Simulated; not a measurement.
# ThPb3, r2SCAN: a self-consistent calculation at fixed positions

Program: an electronic-structure code (development build), plane waves with its own PAW datasets. The cell is strained, with displaced atoms. It was generated, and needn't be a real material.

## Input

Lengths are in Å, energies in eV and positions fractional. Keys for the starting density, mixing and convergence are left out.

```yaml
crystal:
  lattice:
    - [4.908999, -0.006209, -0.002173]
    - [-0.006209, 4.917964, 0.005037]
    - [-0.002173, 0.005037, 4.928395]
  atoms:
    - { symbol: Th, position: [0.006447, 0.915262, 0.916966] }
    - { symbol: Pb, position: [0.990636, 0.513244, 0.554823] }
    - { symbol: Pb, position: [0.521026, 0.004699, 0.417338] }
    - { symbol: Pb, position: [0.504542, 0.471352, 0.922462] }
kpoints:
  mp_grid: { grid: [4, 4, 4], shift: [0.5, 0.5, 0.5] }
magnetization:
  spin_polarized: false
scf:
  occupations: { method: gaussian, width: 0.0314 }
  lower_state_search: "off"
hamiltonian:
  pseudopotentials: { kind: paw }
  xc: r2scan
basis:
  ecutwfc: 500
```

## Result

- Free energy: -49006.4941 eV per cell, -12251.6235 eV per atom (its zero depends on the PAW datasets)
- Energy extrapolated to zero smearing: -49006.4930 eV per cell
- Valence electrons: 54
- k-points at the start of the run: 32
- Spin: not polarised

Electrons near each atom are the smooth valence density's integral over a sphere (radii in Å: Th 1.40, Pb 1.40). The spheres may overlap, only waves up to 11 Å⁻¹ are summed, and the values aren't ionic charges.

| Atom | Electrons |
|---|---|
| Th 1 | 8.60 |
| Pb 2 | 12.30 |
| Pb 3 | 12.06 |
| Pb 4 | 12.15 |

Long-wave Fourier components of the smooth valence density, as its integral over the cell times exp(-iG·r), in electrons:

| h k l | d, Å | Re | Im |
|---|---|---|---|
| 0 0 1 | 4.928 | -3.52 | 7.13 |
| 0 1 0 | 4.918 | -4.17 | 2.49 |
| 1 0 0 | 4.909 | -3.22 | 2.06 |
| 0 1 1 | 3.485 | -4.32 | -8.68 |
| 1 0 -1 | 3.479 | -4.54 | -7.01 |
| 1 -1 0 | 3.479 | -4.64 | -4.79 |
| 0 1 -1 | 3.478 | -2.33 | 9.39 |
| 1 0 1 | 3.477 | -3.79 | 4.20 |
| 1 1 0 | 3.470 | -4.37 | 5.24 |
| 1 -1 -1 | 2.845 | 18.8 | -8.31 |
| 1 -1 1 | 2.839 | 23.5 | 3.19 |
| 1 1 1 | 2.838 | 20.5 | 6.95 |
| 1 1 -1 | 2.836 | 22.2 | -4.62 |
| 0 0 2 | 2.464 | 11.9 | 8.26 |

This state isn't known to be the ground state.
